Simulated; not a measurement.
# Cs2Cd6Se4, PBE with spin-orbit coupling: a self-consistent calculation at fixed positions

Program: an electronic-structure code (development build), plane waves with its own PAW datasets. The cell is a known structure type with other elements put in, then strained and with its atoms displaced. It was generated, and needn't be a real material.

## Input

Lengths are in Å, energies in eV and positions fractional. Keys for the starting density, mixing and convergence are left out.

```yaml
crystal:
  lattice:
    - [-6.0e-06, 4.694625, -3.2e-05]
    - [8.849346, -2.347324, 2.8e-05]
    - [3.69724, 5.6e-05, -8.877723]
  atoms:
    - { symbol: Cs, position: [0.123793, 0.260457, 0.956228] }
    - { symbol: Cs, position: [0.847188, 0.710053, 0.04674] }
    - { symbol: Cd, position: [0.598115, 0.197007, 0.371226] }
    - { symbol: Cd, position: [0.450709, 0.837668, 0.651634] }
    - { symbol: Se, position: [0.527417, 0.048554, 0.778052] }
    - { symbol: Se, position: [0.478177, 0.947791, 0.224068] }
    - { symbol: Cd, position: [0.076634, 0.126596, 0.581403] }
    - { symbol: Cd, position: [0.941238, 0.882608, 0.409296] }
    - { symbol: Se, position: [0.176171, 0.389039, 0.313049] }
    - { symbol: Se, position: [0.81382, 0.614128, 0.688143] }
    - { symbol: Cd, position: [0.708167, 0.394119, 0.538931] }
    - { symbol: Cd, position: [0.33151, 0.625741, 0.438317] }
kpoints:
  mp_grid: { grid: [4, 3, 2], shift: [0.5, 0.0, 0.5] }
magnetization:
  noncollinear: true
  spin_orbit: true
scf:
  occupations: { method: fermi_dirac }
hamiltonian:
  pseudopotentials: { kind: paw_fr }
  xc: pbe
basis:
  ecutwfc: 420
```

## Result

- Free energy: -82773.5757 eV per cell, -6897.7980 eV per atom (its zero depends on the PAW datasets)
- Energy extrapolated to zero smearing: -82773.4716 eV per cell
- Valence electrons: 202
- k-points at the start of the run: 12
- Spin: spinor wavefunctions, with every site's spin moment under 0.01 μB

Electrons near each atom are the smooth valence density's integral over a sphere (radii in Å: Cs 1.40, Cd 1.40, Se 1.40). The spheres may overlap, only waves up to 11 Å⁻¹ are summed, and the values aren't ionic charges.

| Atom | Electrons |
|---|---|
| Cs 1 | 6.68 |
| Cs 2 | 6.69 |
| Cd 3 | 18.71 |
| Cd 4 | 18.68 |
| Se 5 | 14.95 |
| Se 6 | 14.91 |
| Cd 7 | 18.67 |
| Cd 8 | 18.62 |
| Se 9 | 14.98 |
| Se 10 | 14.90 |
| Cd 11 | 18.72 |
| Cd 12 | 18.68 |

Long-wave Fourier components of the smooth valence density, as its integral over the cell times exp(-iG·r), in electrons:

| h k l | d, Å | Re | Im |
|---|---|---|---|
| 0 0 1 | 8.878 | -84.2 | -1.92 |
| 0 1 0 | 8.169 | 18.4 | -0.43 |
| 0 1 1 | 7.654 | -4.51 | 7.14 |
| 0 1 -1 | 5.112 | 14.1 | -1.59 |
| 0 1 2 | 4.739 | -6.06 | -9.81 |
| 1 -1 0 | 4.512 | -18.1 | 2.01 |
| 1 0 0 | 4.512 | -20.0 | 5.83 |
| 0 0 2 | 4.439 | 0.38 | 5.87 |
| 0 2 1 | 4.410 | 27.4 | 0.07 |
| 1 0 1 | 4.207 | -13.4 | -6.03 |
| 1 -1 -1 | 4.207 | -14.3 | 1.02 |
| 0 2 0 | 4.085 | 1.21 | 2.52 |
| 1 -1 1 | 3.860 | 12.4 | 0.78 |
| 1 0 -1 | 3.860 | 16.2 | -0.92 |

This state isn't known to be the ground state.
